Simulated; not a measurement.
# NMn, r2SCAN +U: a self-consistent calculation at fixed positions

Program: an electronic-structure code (development build), plane waves with its own PAW datasets. The cell is a known structure type with other elements put in, then strained and with its atoms displaced. It was generated, and needn't be a real material.

## Input

Lengths are in Å, energies in eV and positions fractional. Keys for the starting density, mixing and convergence are left out.

```yaml
crystal:
  lattice:
    - [0.019619, 2.161871, 2.234506]
    - [2.227236, 0.013816, 2.240309]
    - [2.215815, 2.156252, 0.025237]
  atoms:
    - { symbol: "N", position: [0.509981, 0.495924, 0.478227] }
    - { symbol: Mn, position: [0.015993, 0.994508, 0.996146], spin: 4.5 }
kpoints:
  mp_grid: { grid: [7, 7, 7], shift: [0.0, 0.0, 0.0] }
magnetization:
  spin_polarized: true
scf:
  occupations: { method: cold, width: 0.0772 }
hamiltonian:
  pseudopotentials: { kind: paw }
  xc: r2scan
  hubbard:
    projectors: all-electron-ortho-atomic
    sites:
      - { species: Mn, l: d, u_eff: 4.02 }
      - { species: "N", l: p, u_eff: 0.0 }
    v: [{ species: [Mn, "N"], l: [d, p], v: 0.48, r_cut: 2.521 }]
basis:
  ecutwfc: 500
```

## Result

- Free energy: -4288.4708 eV per cell, -2144.2354 eV per atom (its zero depends on the PAW datasets)
- Energy extrapolated to zero smearing: -4288.4704 eV per cell
- Valence electrons: 20
- k-points at the start of the run: 172
- Spin: collinear
- Total spin moment of the cell: about 4.0 μB

Electrons near each atom are the smooth valence density's integral over a sphere (radii in Å: N 1.02, Mn 1.40). The spheres may overlap, only waves up to 11 Å⁻¹ are summed, and the values aren't ionic charges. The spin moments are the program's own, from other spheres that don't overlap.

| Atom | Electrons | Spin moment, μB |
|---|---|---|
| N 1 | 4.86 | -0.36 |
| Mn 2 | 14.39 | 3.88 |

Long-wave Fourier components of the smooth valence density, as the integral over the cell of the density times exp(-iG·r), in electrons:

| h k l | d, Å | Re | Im |
|---|---|---|---|
| 1 1 1 | 2.558 | 6.33 | -0.69 |
| 0 1 0 | 2.536 | 6.29 | 0.24 |
| 1 0 0 | 2.528 | 6.24 | -0.74 |
| 0 0 1 | 2.519 | 6.30 | -0.18 |
| 1 1 0 | 2.225 | 10.8 | -0.64 |
| 0 1 1 | 2.212 | 10.7 | 0.88 |
| 1 0 1 | 2.152 | 10.4 | -0.44 |
| 1 2 1 | 1.579 | 6.84 | 0.11 |
| 1 0 -1 | 1.558 | 6.63 | -0.92 |
| 2 1 1 | 1.554 | 6.60 | -0.74 |
| 1 1 2 | 1.545 | 6.56 | 0.16 |
| 0 1 -1 | 1.540 | 6.55 | -0.07 |
| 1 -1 0 | 1.540 | 6.50 | -0.83 |
| 2 2 1 | 1.345 | 3.68 | -0.52 |

This state isn't known to be the ground state.
